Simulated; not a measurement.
# Br4Be2Mg4Ge2O8, PBE: a self-consistent calculation at fixed positions

Program: an electronic-structure code (development build), plane waves with its own PAW datasets. The cell is a stack of two films. It was generated, and needn't be a real material.

## Input

Lengths are in Å, energies in eV and positions fractional. Keys for the starting density, mixing and convergence are left out.

```yaml
crystal:
  lattice:
    - [6.108286, 0.002847, 0.042074]
    - [2.606927, -5.006759, -0.005261]
    - [0.068642, 0.04649, 10.66402]
  atoms:
    - { symbol: Br, position: [0.602616, 0.007777, 0.314374] }
    - { symbol: Br, position: [0.238792, 0.742932, 0.194966] }
    - { symbol: Br, position: [0.017002, 0.296854, 0.445664] }
    - { symbol: Br, position: [0.833435, 0.454062, 0.058014] }
    - { symbol: Be, position: [0.29835, 0.936632, 0.378073] }
    - { symbol: Be, position: [0.526983, 0.827064, 0.125917] }
    - { symbol: Mg, position: [0.276516, 0.560598, 0.743873] }
    - { symbol: Mg, position: [0.944139, 0.721548, 0.97119] }
    - { symbol: Mg, position: [0.788013, 0.049832, 0.739367] }
    - { symbol: Mg, position: [0.783282, 0.545115, 0.741235] }
    - { symbol: Ge, position: [0.285434, 0.051129, 0.567504] }
    - { symbol: Ge, position: [0.28709, 0.050344, 0.905766] }
    - { symbol: O, position: [0.44812, 0.716807, 0.626587] }
    - { symbol: O, position: [0.118103, 0.881905, 0.851826] }
    - { symbol: O, position: [0.958533, 0.217335, 0.622407] }
    - { symbol: O, position: [0.936825, 0.71902, 0.625108] }
    - { symbol: O, position: [0.440626, 0.227367, 0.627497] }
    - { symbol: O, position: [0.115989, 0.380277, 0.858344] }
    - { symbol: O, position: [0.616196, 0.388589, 0.857715] }
    - { symbol: O, position: [0.60403, 0.895598, 0.860357] }
kpoints:
  mp_grid: { grid: [4, 4, 2], shift: [0.0, 0.0, 0.0] }
magnetization:
  spin_polarized: false
scf:
  occupations: { method: fermi_dirac }
  lower_state_search: "off"
hamiltonian:
  pseudopotentials: { kind: paw }
  xc: pbe
basis:
  ecutwfc: 420
```

## Result

- Free energy: -32143.5104 eV per cell, -1607.1755 eV per atom (its zero depends on the PAW datasets)
- Energy extrapolated to zero smearing: -32143.3332 eV per cell
- Valence electrons: 148
- k-points at the start of the run: 20
- Spin: not polarised

Electrons near each atom are the smooth valence density's integral over a sphere (radii in Å: Br 1.40, Be 1.31, Mg 1.40, Ge 1.40, O 0.95). The spheres may overlap, only waves up to 11 Å⁻¹ are summed, and the values aren't ionic charges.

| Atom | Electrons |
|---|---|
| Br 1 | 6.09 |
| Br 2 | 6.15 |
| Br 3 | 6.53 |
| Br 4 | 6.28 |
| Be 5 | 2.20 |
| Be 6 | 1.86 |
| Mg 7 | 9.63 |
| Mg 8 | 9.49 |
| Mg 9 | 9.53 |
| Mg 10 | 9.61 |
| Ge 11 | 14.61 |
| Ge 12 | 14.24 |
| O 13 | 5.65 |
| O 14 | 5.78 |
| O 15 | 5.73 |
| O 16 | 5.54 |
| O 17 | 5.68 |
| O 18 | 5.81 |
| O 19 | 5.57 |
| O 20 | 5.74 |

Long-wave Fourier components of the smooth valence density, as its integral over the cell times exp(-iG·r), in electrons:

| h k l | d, Å | Re | Im |
|---|---|---|---|
| 0 0 1 | 10.663 | 4.33 | 59.7 |
| 1 0 0 | 5.419 | 6.97 | -11.7 |
| 0 0 2 | 5.332 | -9.96 | 1.95 |
| 0 1 0 | 5.008 | 12.7 | 3.55 |
| 1 1 0 | 5.005 | -14.8 | -14.1 |
| 1 0 1 | 4.862 | 7.63 | 8.42 |
| 1 0 -1 | 4.800 | 4.20 | 3.01 |
| 0 1 -1 | 4.549 | -9.62 | 13.6 |
| 1 1 1 | 4.541 | -0.21 | 4.55 |
| 1 1 -1 | 4.521 | -0.95 | 7.61 |
| 0 1 1 | 4.517 | -4.91 | 12.1 |
| 1 0 2 | 3.831 | 10.0 | -11.1 |
| 1 0 -2 | 3.770 | 7.19 | -12.1 |
| 0 1 -2 | 3.667 | 7.10 | -12.7 |

This state isn't known to be the ground state.
